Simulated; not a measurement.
# In8W4, r2SCAN: a self-consistent calculation at fixed positions

Program: an electronic-structure code (development build), plane waves with its own PAW datasets. The cell is a known structure type with other elements put in, at an estimated volume. It was generated, and needn't be a real material.

## Input

Lengths are in Å, energies in eV and positions fractional. Keys for the starting density, mixing and convergence are left out.

```yaml
crystal:
  lattice:
    - [5.541334, 0.0, 0.0]
    - [0.0, 9.781739, 0.0]
    - [0.0, 0.0, 7.149647]
  atoms:
    - { symbol: In, position: [0.25, 0.709, 0.99] }
    - { symbol: In, position: [0.25, 0.791, 0.49] }
    - { symbol: In, position: [0.75, 0.291, 0.01] }
    - { symbol: In, position: [0.75, 0.209, 0.51] }
    - { symbol: In, position: [0.25, 0.42, 0.671] }
    - { symbol: In, position: [0.25, 0.08, 0.171] }
    - { symbol: In, position: [0.75, 0.58, 0.329] }
    - { symbol: In, position: [0.75, 0.92, 0.829] }
    - { symbol: W, position: [0.25, 0.418, 0.226] }
    - { symbol: W, position: [0.25, 0.082, 0.726] }
    - { symbol: W, position: [0.75, 0.582, 0.774] }
    - { symbol: W, position: [0.75, 0.918, 0.274] }
kpoints:
  mp_grid: { grid: [3, 2, 3], shift: [0.0, 0.5, 0.5] }
magnetization:
  spin_polarized: false
scf:
  occupations: { method: fermi_dirac }
  lower_state_search: "off"
hamiltonian:
  pseudopotentials: { kind: paw }
  xc: r2scan
basis:
  ecutwfc: 500
```

## Result

- Free energy: -86460.4300 eV per cell, -7205.0358 eV per atom (its zero depends on the PAW datasets)
- Energy extrapolated to zero smearing: -86460.1412 eV per cell
- Valence electrons: 160
- k-points at the start of the run: 4
- Spin: not polarised

Electrons near each atom are the smooth valence density's integral over a sphere (radii in Å: In 1.40, W 1.40). The spheres may overlap, only waves up to 11 Å⁻¹ are summed, and the values aren't ionic charges.

| Atom | Electrons |
|---|---|
| In 1 | 11.22 |
| In 2 | 11.22 |
| In 3 | 11.22 |
| In 4 | 11.22 |
| In 5 | 11.25 |
| In 6 | 11.25 |
| In 7 | 11.25 |
| In 8 | 11.25 |
| W 9 | 11.82 |
| W 10 | 11.82 |
| W 11 | 11.82 |
| W 12 | 11.82 |

Long-wave Fourier components of the smooth valence density, as its integral over the cell times exp(-iG·r), in electrons:

| h k l | d, Å | Re | Im |
|---|---|---|---|
| 0 1 1 | 5.772 | 1.11 | 0.00 |
| 0 1 -1 | 5.772 | 1.11 | 0.00 |
| 0 2 0 | 4.891 | 8.42 | 0.00 |
| 1 1 0 | 4.821 | -1.21 | 0.00 |
| 1 -1 0 | 4.821 | 1.21 | 0.00 |
| 0 2 1 | 4.037 | 5.54 | 0.00 |
| 0 2 -1 | 4.037 | -5.54 | 0.00 |
| 1 1 1 | 3.997 | 3.22 | 0.00 |
| 1 1 -1 | 3.997 | -3.22 | 0.00 |
| 1 -1 1 | 3.997 | 3.22 | 0.00 |
| 1 -1 -1 | 3.997 | -3.22 | 0.00 |
| 0 0 2 | 3.575 | -17.6 | 0.00 |
| 0 1 2 | 3.358 | -22.1 | 0.00 |
| 0 1 -2 | 3.358 | 22.1 | 0.00 |

This state isn't known to be the ground state.
